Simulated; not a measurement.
# Cr2Pb4, PBE: a self-consistent calculation at fixed positions

Program: an electronic-structure code (development build), plane waves with its own PAW datasets. The cell matches entry 4031247 of the Crystallography Open Database, at 1.019 times its volume per atom.

## Input

Lengths are in Å, energies in eV and positions fractional. Keys for the starting density, mixing and convergence are left out.

```yaml
crystal:
  lattice:
    - [0.0, 5.714983, 0.0]
    - [7.048144, -2.857492, 0.0]
    - [3.05171, 0.0, -6.514698]
  atoms:
    - { symbol: Cr, position: [0.818, 0.636, 0.631] }
    - { symbol: Cr, position: [0.182, 0.364, 0.369] }
    - { symbol: Pb, position: [0.145, 0.29, 0.895] }
    - { symbol: Pb, position: [0.855, 0.71, 0.105] }
    - { symbol: Pb, position: [0.524, 0.048, 0.743] }
    - { symbol: Pb, position: [0.476, 0.952, 0.257] }
kpoints:
  mp_grid: { grid: [4, 3, 3], shift: [0.0, 0.0, 0.0] }
magnetization:
  spin_polarized: false
scf:
  occupations: { method: fermi_dirac }
  lower_state_search: "off"
hamiltonian:
  pseudopotentials: { kind: paw }
  xc: pbe
basis:
  ecutwfc: 420
```

## Result

- Free energy: -54368.6460 eV per cell, -9061.4410 eV per atom (its zero depends on the PAW datasets)
- Energy extrapolated to zero smearing: -54368.1916 eV per cell
- Valence electrons: 84
- k-points at the start of the run: 19
- Spin: not polarised

Electrons near each atom are the smooth valence density's integral over a sphere (radii in Å: Cr 1.40, Pb 1.40). The spheres may overlap, only waves up to 11 Å⁻¹ are summed, and the values aren't ionic charges.

| Atom | Electrons |
|---|---|
| Cr 1 | 12.53 |
| Cr 2 | 12.53 |
| Pb 3 | 11.83 |
| Pb 4 | 11.83 |
| Pb 5 | 11.82 |
| Pb 6 | 11.82 |

Long-wave Fourier components of the smooth valence density, as its integral over the cell times exp(-iG·r), in electrons:

| h k l | d, Å | Re | Im |
|---|---|---|---|
| 0 0 1 | 6.515 | 0.69 | 0.00 |
| 0 1 0 | 6.383 | 0.24 | 0.00 |
| 0 1 1 | 6.008 | 12.6 | 0.00 |
| 1 0 0 | 5.216 | 1.63 | 0.00 |
| 1 -1 0 | 5.216 | 1.62 | 0.00 |
| 1 -1 -1 | 4.467 | -3.94 | 0.00 |
| 1 0 1 | 4.467 | -3.94 | 0.00 |
| 0 1 -1 | 3.820 | 0.43 | 0.00 |
| 1 0 -1 | 3.766 | 11.6 | 0.00 |
| 1 -1 1 | 3.766 | 11.6 | 0.00 |
| 0 1 2 | 3.581 | 14.6 | 0.00 |
| 1 -2 -1 | 3.562 | 2.36 | 0.00 |
| 1 1 1 | 3.562 | 2.37 | 0.00 |
| 0 2 1 | 3.515 | 8.72 | 0.00 |

This state isn't known to be the ground state.
